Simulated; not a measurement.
# Pd4As4Se4, r2SCAN: a self-consistent calculation at fixed positions

Program: an electronic-structure code (development build), plane waves with its own PAW datasets. The cell is a known structure type with other elements put in, at an estimated volume. It was generated, and needn't be a real material.

## Input

Lengths are in Å, energies in eV and positions fractional. Keys for the starting density, mixing and convergence are left out.

```yaml
crystal:
  lattice:
    - [6.098716, 0.0, 0.0]
    - [0.0, 6.098716, 0.0]
    - [0.0, 0.0, 6.098716]
  atoms:
    - { symbol: Pd, position: [0.9997, 0.9997, 0.9997] }
    - { symbol: Pd, position: [0.5003, 0.0003, 0.4997] }
    - { symbol: Pd, position: [0.4997, 0.5003, 0.0003] }
    - { symbol: Pd, position: [0.0003, 0.4997, 0.5003] }
    - { symbol: As, position: [0.6129, 0.6129, 0.6129] }
    - { symbol: As, position: [0.8871, 0.3871, 0.1129] }
    - { symbol: As, position: [0.1129, 0.8871, 0.3871] }
    - { symbol: As, position: [0.3871, 0.1129, 0.8871] }
    - { symbol: Se, position: [0.3919, 0.3919, 0.3919] }
    - { symbol: Se, position: [0.1081, 0.6081, 0.8919] }
    - { symbol: Se, position: [0.8919, 0.1081, 0.6081] }
    - { symbol: Se, position: [0.6081, 0.8919, 0.1081] }
kpoints:
  mp_grid: { grid: [3, 3, 3], shift: [0.0, 0.0, 0.0] }
magnetization:
  spin_polarized: false
scf:
  occupations: { method: fermi_dirac }
  lower_state_search: "off"
hamiltonian:
  pseudopotentials: { kind: paw }
  xc: r2scan
basis:
  ecutwfc: 500
```

## Result

- Free energy: -69318.1778 eV per cell, -5776.5148 eV per atom (its zero depends on the PAW datasets)
- Energy extrapolated to zero smearing: -69318.0826 eV per cell
- Valence electrons: 196
- k-points at the start of the run: 4
- Spin: not polarised

Electrons near each atom are the smooth valence density's integral over a sphere (radii in Å: Pd 1.40, As 1.40, Se 1.40). The spheres may overlap, only waves up to 11 Å⁻¹ are summed, and the values aren't ionic charges.

| Atom | Electrons |
|---|---|
| Pd 1 | 17.47 |
| Pd 2 | 17.47 |
| Pd 3 | 17.47 |
| Pd 4 | 17.47 |
| As 5 | 14.09 |
| As 6 | 14.09 |
| As 7 | 14.09 |
| As 8 | 14.09 |
| Se 9 | 15.18 |
| Se 10 | 15.18 |
| Se 11 | 15.18 |
| Se 12 | 15.18 |

Long-wave Fourier components of the smooth valence density, as the integral over the cell of the density times exp(-iG·r), in electrons:

| h k l | d, Å | Re | Im |
|---|---|---|---|
| 0 1 1 | 4.312 | 0.00 | 1.66 |
| 0 1 -1 | 4.312 | 0.00 | 1.66 |
| 1 0 1 | 4.312 | 0.00 | 1.66 |
| 1 0 -1 | 4.312 | 0.00 | -1.66 |
| 1 1 0 | 4.312 | 0.00 | 1.66 |
| 1 -1 0 | 4.312 | 0.00 | 1.66 |
| 1 1 1 | 3.521 | 10.4 | -0.37 |
| 1 1 -1 | 3.521 | 10.4 | 0.37 |
| 1 -1 1 | 3.521 | 10.4 | 0.37 |
| 1 -1 -1 | 3.521 | 10.4 | -0.37 |
| 0 0 2 | 3.049 | 62.5 | 0.00 |
| 0 2 0 | 3.049 | 62.5 | 0.00 |
| 2 0 0 | 3.049 | 62.5 | 0.00 |
| 0 1 2 | 2.727 | 0.00 | -2.82 |

This state isn't known to be the ground state.
